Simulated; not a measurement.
# Hf6Co2, PBE: a self-consistent calculation at fixed positions

Program: an electronic-structure code (development build), plane waves with its own PAW datasets. The cell is a known structure type with other elements put in, at an estimated volume. It was generated, and needn't be a real material.

## Input

Lengths are in Å, energies in eV and positions fractional. Keys for the starting density, mixing and convergence are left out.

```yaml
crystal:
  lattice:
    - [3.468931, 0.0, 0.0]
    - [1.734465, -5.749726, 0.0]
    - [0.0, 0.0, -9.494474]
  atoms:
    - { symbol: Hf, position: [0.135, 0.73, 0.943] }
    - { symbol: Hf, position: [0.865, 0.27, 0.443] }
    - { symbol: Hf, position: [0.865, 0.27, 0.057] }
    - { symbol: Hf, position: [0.135, 0.73, 0.557] }
    - { symbol: Co, position: [0.74, 0.52, 0.75] }
    - { symbol: Co, position: [0.26, 0.48, 0.25] }
    - { symbol: Hf, position: [0.424, 0.152, 0.75] }
    - { symbol: Hf, position: [0.576, 0.848, 0.25] }
kpoints:
  mp_grid: { grid: [5, 3, 2], shift: [0.5, 0.5, 0.0] }
magnetization:
  spin_polarized: false
scf:
  occupations: { method: fermi_dirac }
  lower_state_search: "off"
hamiltonian:
  pseudopotentials: { kind: paw }
  xc: pbe
basis:
  ecutwfc: 420
```

## Result

- Free energy: -104580.0525 eV per cell, -13072.5066 eV per atom (its zero depends on the PAW datasets)
- Energy extrapolated to zero smearing: -104579.8480 eV per cell
- Valence electrons: 190
- k-points at the start of the run: 16
- Spin: not polarised

Electrons near each atom are the smooth valence density's integral over a sphere (radii in Å: Hf 1.40, Co 1.39). The spheres may overlap, only waves up to 11 Å⁻¹ are summed, and the values aren't ionic charges.

| Atom | Electrons |
|---|---|
| Hf 1 | 23.72 |
| Hf 2 | 23.72 |
| Hf 3 | 23.72 |
| Hf 4 | 23.72 |
| Co 5 | 16.59 |
| Co 6 | 16.59 |
| Hf 7 | 23.70 |
| Hf 8 | 23.70 |

Long-wave Fourier components of the smooth valence density, as its integral over the cell times exp(-iG·r), in electrons:

| h k l | d, Å | Re | Im |
|---|---|---|---|
| 0 1 0 | 5.750 | -15.9 | 0.00 |
| 0 1 1 | 4.918 | 1.52 | 0.00 |
| 0 1 -1 | 4.918 | -1.52 | 0.00 |
| 0 0 2 | 4.747 | -7.93 | 0.00 |
| 0 1 2 | 3.661 | -2.37 | 0.00 |
| 0 1 -2 | 3.661 | -2.37 | 0.00 |
| 1 0 0 | 3.321 | 14.4 | 0.00 |
| 1 1 0 | 3.321 | 14.4 | 0.00 |
| 1 0 1 | 3.135 | 9.28 | 0.00 |
| 1 0 -1 | 3.135 | -9.28 | 0.00 |
| 1 1 1 | 3.135 | -9.27 | 0.00 |
| 1 1 -1 | 3.135 | 9.27 | 0.00 |
| 0 2 0 | 2.875 | -52.3 | 0.00 |
| 0 1 3 | 2.773 | -80.9 | 0.00 |

This state isn't known to be the ground state.
